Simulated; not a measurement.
# Cu4Sb4S8, a composed functional +U: a self-consistent calculation at fixed positions

Program: an electronic-structure code (development build), plane waves with its own PAW datasets. The cell matches entry 1011192 of the Crystallography Open Database, at 0.992 times its volume per atom.

## Input

Lengths are in Å, energies in eV and positions fractional. Keys for the starting density, mixing and convergence are left out.

```yaml
crystal:
  lattice:
    - [5.99175433, 0.0, 0.0]
    - [0.0, 3.77376804, 0.0]
    - [0.0, 0.0, 14.41691088]
  atoms:
    - { symbol: Cu, position: [0.75, 0.75, 0.175] }
    - { symbol: Cu, position: [0.75, 0.25, 0.675] }
    - { symbol: Cu, position: [0.25, 0.75, 0.325] }
    - { symbol: Cu, position: [0.25, 0.25, 0.825] }
    - { symbol: Sb, position: [0.228, 0.25, 0.0625] }
    - { symbol: Sb, position: [0.272, 0.75, 0.5625] }
    - { symbol: Sb, position: [0.728, 0.25, 0.4375] }
    - { symbol: Sb, position: [0.772, 0.75, 0.9375] }
    - { symbol: S, position: [0.625, 0.25, 0.097] }
    - { symbol: S, position: [0.875, 0.75, 0.597] }
    - { symbol: S, position: [0.125, 0.25, 0.403] }
    - { symbol: S, position: [0.375, 0.75, 0.903] }
    - { symbol: S, position: [0.125, 0.75, 0.175] }
    - { symbol: S, position: [0.375, 0.25, 0.675] }
    - { symbol: S, position: [0.625, 0.75, 0.325] }
    - { symbol: S, position: [0.875, 0.25, 0.825] }
kpoints:
  mp_grid: { grid: [3, 5, 2], shift: [0.5, 0.5, 0.0] }
magnetization:
  spin_polarized: false
scf:
  occupations: { method: fermi_dirac }
  lower_state_search: "off"
hamiltonian:
  pseudopotentials: { kind: paw }
  xc:
    exchange: { pbe: { weight: 1.0, kappa: 0.69, mu: 0.2265 } }
    correlation: pbe
  hubbard:
    projectors: all-electron-ortho-atomic
    sites: [{ species: Cu, l: d, u_eff: 3.04 }]
basis:
  ecutwfc: 420
```

## Result

- Free energy: -59677.0394 eV per cell, -3729.8150 eV per atom (its zero depends on the PAW datasets)
- Energy extrapolated to zero smearing: -59677.0385 eV per cell
- Valence electrons: 184
- k-points at the start of the run: 12
- Spin: not polarised

Electrons near each atom are the smooth valence density's integral over a sphere (radii in Å: Cu 1.40, Sb 1.40, S 1.32). The spheres may overlap, only waves up to 11 Å⁻¹ are summed, and the values aren't ionic charges.

| Atom | Electrons |
|---|---|
| Cu 1 | 18.82 |
| Cu 2 | 18.82 |
| Cu 3 | 18.82 |
| Cu 4 | 18.82 |
| Sb 5 | 13.00 |
| Sb 6 | 13.00 |
| Sb 7 | 13.00 |
| Sb 8 | 13.00 |
| S 9 | 5.41 |
| S 10 | 5.41 |
| S 11 | 5.41 |
| S 12 | 5.41 |
| S 13 | 5.44 |
| S 14 | 5.44 |
| S 15 | 5.44 |
| S 16 | 5.44 |

Eigenvalues of the Hubbard occupation matrices (for one spin):

- Cu 1 3d: 0.98 0.98 0.98 0.98 0.99
- Cu 2 3d: 0.98 0.98 0.98 0.98 0.99
- Cu 3 3d: 0.98 0.98 0.98 0.98 0.99
- Cu 4 3d: 0.98 0.98 0.98 0.98 0.99

Long-wave Fourier components of the smooth valence density, as its integral over the cell times exp(-iG·r), in electrons:

| h k l | d, Å | Re | Im |
|---|---|---|---|
| 0 0 2 | 7.208 | -9.75 | 0.00 |
| 1 0 1 | 5.533 | 1.37 | 0.00 |
| 1 0 -1 | 5.533 | 1.37 | 0.00 |
| 1 0 2 | 4.608 | 23.9 | 0.00 |
| 1 0 -2 | 4.608 | -23.9 | 0.00 |
| 1 0 3 | 3.749 | -4.97 | 0.00 |
| 1 0 -3 | 3.749 | -4.97 | 0.00 |
| 0 1 1 | 3.651 | 45.1 | 0.00 |
| 0 1 -1 | 3.651 | -45.1 | 0.00 |
| 0 0 4 | 3.604 | -33.7 | 0.00 |
| 1 1 1 | 3.118 | -50.1 | 0.00 |
| 1 1 -1 | 3.118 | -50.1 | 0.00 |
| 1 -1 1 | 3.118 | 50.1 | 0.00 |
| 1 -1 -1 | 3.118 | 50.1 | 0.00 |

This state isn't known to be the ground state.
